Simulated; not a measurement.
# Mo2S4, a composed functional: a self-consistent calculation at fixed positions

Program: an electronic-structure code (development build), plane waves with its own PAW datasets. The cell matches entry 9009144 of the Crystallography Open Database, at 0.997 times its volume per atom.

## Input

Lengths are in Å, energies in eV and positions fractional. Keys for the starting density, mixing and convergence are left out.

```yaml
crystal:
  lattice:
    - [3.15701324, 0.0, 0.0]
    - [-1.57850662, 2.73405698, 0.0]
    - [0.0, 0.0, 12.28182438]
  atoms:
    - { symbol: Mo, position: [0.33333, 0.66667, 0.25] }
    - { symbol: Mo, position: [0.66666, 0.33333, 0.75] }
    - { symbol: S, position: [0.33333, 0.66667, 0.629] }
    - { symbol: S, position: [0.66666, 0.33333, 0.129] }
    - { symbol: S, position: [0.33333, 0.66667, 0.871] }
    - { symbol: S, position: [0.66667, 0.33334, 0.371] }
kpoints:
  mp_grid: { grid: [7, 7, 2], shift: [0.0, 0.0, 0.0] }
magnetization:
  spin_polarized: false
scf:
  occupations: { method: gaussian, width: 0.0189 }
  lower_state_search: "off"
hamiltonian:
  pseudopotentials: { kind: paw }
  xc: { exchange: r2scan, correlation: pbesol }
basis:
  ecutwfc: 500
```

## Result

- Free energy: -13589.6532 eV per cell, -2264.9422 eV per atom (its zero depends on the PAW datasets)
- Energy extrapolated to zero smearing: -13589.6532 eV per cell
- Valence electrons: 52
- k-points at the start of the run: 16
- Spin: not polarised

Electrons near each atom are the smooth valence density's integral over a sphere (radii in Å: Mo 1.40, S 1.32). The spheres may overlap, only waves up to 11 Å⁻¹ are summed, and the values aren't ionic charges.

| Atom | Electrons |
|---|---|
| Mo 1 | 13.12 |
| Mo 2 | 13.12 |
| S 3 | 5.64 |
| S 4 | 5.64 |
| S 5 | 5.64 |
| S 6 | 5.64 |

Long-wave Fourier components of the smooth valence density, as its integral over the cell times exp(-iG·r), in electrons:

| h k l | d, Å | Re | Im |
|---|---|---|---|
| 0 0 2 | 6.141 | -24.7 | 0.00 |
| 0 0 4 | 3.071 | 5.06 | 0.00 |
| 0 1 0 | 2.734 | -11.5 | 0.00 |
| 1 0 0 | 2.734 | -11.5 | 0.00 |
| 1 -1 0 | 2.734 | -11.5 | 0.00 |
| 0 1 1 | 2.669 | 6.38 | 0.00 |
| 0 1 -1 | 2.669 | -6.38 | 0.00 |
| 1 0 1 | 2.669 | -6.38 | 0.00 |
| 1 0 -1 | 2.669 | 6.38 | 0.00 |
| 1 -1 1 | 2.669 | 6.38 | 0.00 |
| 1 -1 -1 | 2.669 | -6.38 | 0.00 |
| 0 1 2 | 2.498 | 6.36 | 0.00 |
| 0 1 -2 | 2.498 | 6.36 | 0.00 |
| 1 0 2 | 2.498 | 6.36 | 0.00 |

This state isn't known to be the ground state.
